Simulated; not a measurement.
# Si4Hf4, a composed functional: a self-consistent calculation at fixed positions

Program: an electronic-structure code (development build), plane waves with its own PAW datasets. The cell is strained, with displaced atoms. It was generated, and needn't be a real material.

## Input

Lengths are in Å, energies in eV and positions fractional. Keys for the starting density, mixing and convergence are left out.

```yaml
crystal:
  lattice:
    - [7.070707, -0.003161, -0.001479]
    - [-0.001731, 3.853979, -0.003194]
    - [-0.001122, -0.004423, 5.34274]
  atoms:
    - { symbol: Si, position: [0.017698, 0.219069, 0.626183] }
    - { symbol: Si, position: [0.437889, 0.747105, 0.118085] }
    - { symbol: Si, position: [0.557893, 0.329383, 0.880092] }
    - { symbol: Si, position: [0.988045, 0.749307, 0.348509] }
    - { symbol: Hf, position: [0.192699, 0.211584, 0.126933] }
    - { symbol: Hf, position: [0.321575, 0.75721, 0.693873] }
    - { symbol: Hf, position: [0.683803, 0.277722, 0.380976] }
    - { symbol: Hf, position: [0.82929, 0.695901, 0.84645] }
kpoints:
  mp_grid: { grid: [3, 5, 4], shift: [0.0, 0.5, 0.5] }
magnetization:
  spin_polarized: false
scf:
  occupations: { method: fermi_dirac }
  lower_state_search: "off"
hamiltonian:
  pseudopotentials: { kind: paw }
  xc: { exchange: r2scan, correlation: pbe }
basis:
  ecutwfc: 500
```

## Result

- Free energy: -65483.5594 eV per cell, -8185.4449 eV per atom (its zero depends on the PAW datasets)
- Energy extrapolated to zero smearing: -65483.5057 eV per cell
- Valence electrons: 120
- k-points at the start of the run: 30
- Spin: not polarised

Electrons near each atom are the smooth valence density's integral over a sphere (radii in Å: Si 1.40, Hf 1.40). The spheres may overlap, only waves up to 11 Å⁻¹ are summed, and the values aren't ionic charges.

| Atom | Electrons |
|---|---|
| Si 1 | 3.79 |
| Si 2 | 3.94 |
| Si 3 | 3.95 |
| Si 4 | 3.68 |
| Hf 5 | 24.10 |
| Hf 6 | 24.07 |
| Hf 7 | 23.88 |
| Hf 8 | 24.10 |

Long-wave Fourier components of the smooth valence density, as its integral over the cell times exp(-iG·r), in electrons:

| h k l | d, Å | Re | Im |
|---|---|---|---|
| 1 0 0 | 7.071 | 0.21 | -1.24 |
| 0 0 1 | 5.343 | 4.83 | 8.02 |
| 1 0 -1 | 4.263 | 13.7 | -10.6 |
| 1 0 1 | 4.262 | 15.2 | -10.9 |
| 0 1 0 | 3.854 | -5.10 | 0.00 |
| 2 0 0 | 3.535 | -44.1 | 4.31 |
| 1 -1 0 | 3.385 | -1.37 | -15.0 |
| 1 1 0 | 3.383 | 2.52 | -12.6 |
| 0 1 -1 | 3.128 | 52.4 | 9.88 |
| 0 1 1 | 3.123 | -50.5 | -0.89 |
| 2 0 -1 | 2.949 | 37.5 | 5.76 |
| 2 0 1 | 2.948 | -42.3 | 4.40 |
| 1 -1 1 | 2.861 | 32.1 | -8.56 |
| 1 1 -1 | 2.860 | -37.0 | -4.95 |

This state isn't known to be the ground state.
